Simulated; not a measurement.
# Os, a composed functional: a self-consistent calculation at fixed positions

Program: an electronic-structure code (development build), plane waves with its own PAW datasets. The system is an isolated atom, molecule or cluster in a periodic box.

## Input

Lengths are in Å, energies in eV and positions fractional. Keys for the starting density, mixing and convergence are left out.

```yaml
crystal:
  lattice:
    - [10.661712, 0.0, 0.0]
    - [0.0, 10.661712, 0.0]
    - [0.0, 0.0, 10.661712]
  atoms:
    - { symbol: Os, position: [0.5, 0.5, 0.5], spin: 4.0 }
kpoints:
  mp_grid: { grid: [1, 1, 1], shift: [0.0, 0.0, 0.0] }
magnetization:
  spin_polarized: true
scf:
  occupations: { method: gaussian, width: 0.0597 }
hamiltonian:
  pseudopotentials: { kind: paw }
  xc: { exchange: r2scan, correlation: pbe }
basis:
  ecutwfc: 500
```

## Result

- Free energy: -11387.1800 eV per cell, -11387.1800 eV per atom (its zero depends on the PAW datasets)
- Energy extrapolated to zero smearing: -11387.1800 eV per cell
- Valence electrons: 16
- k-points at the start of the run: 1 (the crystal's symmetry wasn't imposed)
- Spin: collinear
- Total spin moment of the cell: about 4.0 μB

Electrons near each atom are the smooth valence density's integral over a sphere (radii in Å: Os 1.40). The spheres may overlap, only waves up to 11 Å⁻¹ are summed, and the values aren't ionic charges. The spin moments are the program's own, from other spheres that don't overlap.

| Atom | Electrons | Spin moment, μB |
|---|---|---|
| Os 1 | 14.12 | 4.00 |

Long-wave Fourier components of the smooth valence density, as its integral over the cell times exp(-iG·r), in electrons:

| h k l | d, Å | Re | Im |
|---|---|---|---|
| 0 0 1 | 10.662 | -15.2 | 0.00 |
| 0 1 0 | 10.662 | -15.2 | 0.00 |
| 1 0 0 | 10.662 | -15.2 | 0.00 |
| 0 1 1 | 7.539 | 14.3 | 0.00 |
| 0 1 -1 | 7.539 | 14.5 | 0.00 |
| 1 0 1 | 7.539 | 14.3 | 0.00 |
| 1 0 -1 | 7.539 | 14.5 | 0.00 |
| 1 1 0 | 7.539 | 14.5 | 0.00 |
| 1 -1 0 | 7.539 | 14.3 | 0.00 |
| 1 1 1 | 6.155 | -13.6 | 0.00 |
| 1 1 -1 | 6.155 | -13.9 | 0.00 |
| 1 -1 1 | 6.155 | -13.6 | 0.00 |
| 1 -1 -1 | 6.155 | -13.6 | 0.00 |
| 0 0 2 | 5.331 | 13.1 | 0.00 |

This state isn't known to be the ground state.
